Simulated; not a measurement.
# Co2Dy2Ge2, PBE: a self-consistent calculation at fixed positions

Program: an electronic-structure code (development build), plane waves with its own PAW datasets. The cell is a known structure type with other elements put in, at an estimated volume. It was generated, and needn't be a real material.

## Input

Lengths are in Å, energies in eV and positions fractional. Keys for the starting density, mixing and convergence are left out.

```yaml
crystal:
  lattice:
    - [4.16429391, 0.0, 0.0]
    - [0.0, 4.16429391, 0.0]
    - [0.0, 0.0, 7.15707213]
  atoms:
    - { symbol: Co, position: [0.0, 0.0, 0.0], spin: 3.0 }
    - { symbol: Co, position: [0.5, 0.5, 0.0], spin: 3.0 }
    - { symbol: Dy, position: [0.5, 0.0, 0.6616], spin: 5.0 }
    - { symbol: Dy, position: [0.0, 0.5, 0.3384], spin: 5.0 }
    - { symbol: Ge, position: [0.5, 0.0, 0.2197] }
    - { symbol: Ge, position: [0.0, 0.5, 0.7803] }
kpoints:
  mp_grid: { grid: [4, 4, 3], shift: [0.0, 0.0, 0.0] }
magnetization:
  spin_polarized: true
scf:
  occupations: { method: fermi_dirac }
hamiltonian:
  pseudopotentials: { kind: paw }
  xc: pbe
basis:
  ecutwfc: 420
```

## Result

- Free energy: -40055.7703 eV per cell, -6675.9617 eV per atom (its zero depends on the PAW datasets)
- Energy extrapolated to zero smearing: -40055.5526 eV per cell
- Valence electrons: 102
- k-points at the start of the run: 26 (the crystal's symmetry wasn't imposed)
- Spin: collinear
- Total spin moment of the cell: about 9.6 μB

Electrons near each atom are the smooth valence density's integral over a sphere (radii in Å: Co 1.39, Dy 1.40, Ge 1.40). The spheres may overlap, only waves up to 11 Å⁻¹ are summed, and the values aren't ionic charges. The spin moments are the program's own, from other spheres that don't overlap.

| Atom | Electrons | Spin moment, μB |
|---|---|---|
| Co 1 | 16.50 | 0.90 |
| Co 2 | 16.50 | -0.86 |
| Dy 3 | 17.78 | 4.70 |
| Dy 4 | 17.78 | 4.70 |
| Ge 5 | 13.07 | -0.01 |
| Ge 6 | 13.07 | -0.01 |

Long-wave Fourier components of the smooth valence density, as the integral over the cell of the density times exp(-iG·r), in electrons:

| h k l | d, Å | Re | Im |
|---|---|---|---|
| 0 0 1 | 7.157 | 18.0 | 0.00 |
| 0 1 1 | 3.599 | 0.00 | 3.06 |
| 0 1 -1 | 3.599 | 0.00 | -3.06 |
| 1 0 1 | 3.599 | -0.01 | -3.06 |
| 1 0 -1 | 3.599 | -0.01 | 3.06 |
| 0 0 2 | 3.579 | -5.08 | 0.00 |
| 1 1 0 | 2.945 | -19.0 | 0.00 |
| 1 -1 0 | 2.945 | -19.0 | 0.00 |
| 1 1 1 | 2.723 | 32.8 | 0.00 |
| 1 1 -1 | 2.723 | 32.8 | 0.00 |
| 1 -1 1 | 2.723 | 32.8 | 0.00 |
| 1 -1 -1 | 2.723 | 32.8 | 0.00 |
| 0 1 2 | 2.714 | 0.00 | -27.5 |
| 0 1 -2 | 2.714 | 0.00 | 27.5 |

This state isn't known to be the ground state. An open f shell has many self-consistent states, and a run often ends in a higher one.
